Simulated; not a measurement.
# TbIr3B2, PBE: a self-consistent calculation at fixed positions

Program: an electronic-structure code (development build), plane waves with its own PAW datasets. The cell is a known structure type with other elements put in, then strained and with its atoms displaced. It was generated, and needn't be a real material.

## Input

Lengths are in Å, energies in eV and positions fractional. Keys for the starting density, mixing and convergence are left out.

```yaml
crystal:
  lattice:
    - [5.369527, -0.018723, 0.031037]
    - [-2.700978, 4.896647, 0.135951]
    - [0.017447, 0.098321, 3.005403]
  atoms:
    - { symbol: Tb, position: [0.005742, 0.019688, 0.977517] }
    - { symbol: Ir, position: [0.481569, 0.994657, 0.575828] }
    - { symbol: Ir, position: [0.496093, 0.489793, 0.485426] }
    - { symbol: Ir, position: [0.990304, 0.505774, 0.460105] }
    - { symbol: B, position: [0.312124, 0.640535, 0.996671] }
    - { symbol: B, position: [0.622453, 0.307414, 0.984695] }
kpoints:
  mp_grid: { grid: [4, 4, 6], shift: [0.5, 0.0, 0.5] }
magnetization:
  spin_polarized: false
scf:
  occupations: { method: fermi_dirac }
  lower_state_search: "off"
hamiltonian:
  pseudopotentials: { kind: paw }
  xc: pbe
basis:
  ecutwfc: 420
```

## Result

- Free energy: -46059.5644 eV per cell, -7676.5941 eV per atom (its zero depends on the PAW datasets)
- Energy extrapolated to zero smearing: -46059.1525 eV per cell
- Valence electrons: 76
- k-points at the start of the run: 48
- Spin: not polarised

Electrons near each atom are the smooth valence density's integral over a sphere (radii in Å: Tb 1.40, Ir 1.40, B 1.15). The spheres may overlap, only waves up to 11 Å⁻¹ are summed, and the values aren't ionic charges.

| Atom | Electrons |
|---|---|
| Tb 1 | 17.03 |
| Ir 2 | 16.38 |
| Ir 3 | 16.49 |
| Ir 4 | 16.37 |
| B 5 | 3.39 |
| B 6 | 3.42 |

Long-wave Fourier components of the smooth valence density, as its integral over the cell times exp(-iG·r), in electrons:

| h k l | d, Å | Re | Im |
|---|---|---|---|
| 0 1 0 | 4.880 | -0.64 | -2.19 |
| 1 -1 0 | 4.719 | -0.22 | -1.72 |
| 1 0 0 | 4.690 | -0.66 | -2.13 |
| 0 0 1 | 3.001 | -14.0 | 3.03 |
| 1 -2 0 | 2.791 | 3.70 | 3.73 |
| 1 1 0 | 2.773 | 3.74 | -1.61 |
| 2 -1 0 | 2.685 | 3.69 | 1.60 |
| 0 1 1 | 2.632 | 18.6 | 6.92 |
| 1 0 1 | 2.576 | 17.1 | -3.89 |
| 1 -1 -1 | 2.556 | 16.1 | 3.72 |
| 1 -1 1 | 2.509 | 15.9 | 1.39 |
| 0 1 -1 | 2.486 | 17.2 | -9.16 |
| 1 0 -1 | 2.482 | 15.4 | 3.62 |
| 0 2 0 | 2.440 | 31.7 | -1.72 |

This state isn't known to be the ground state.
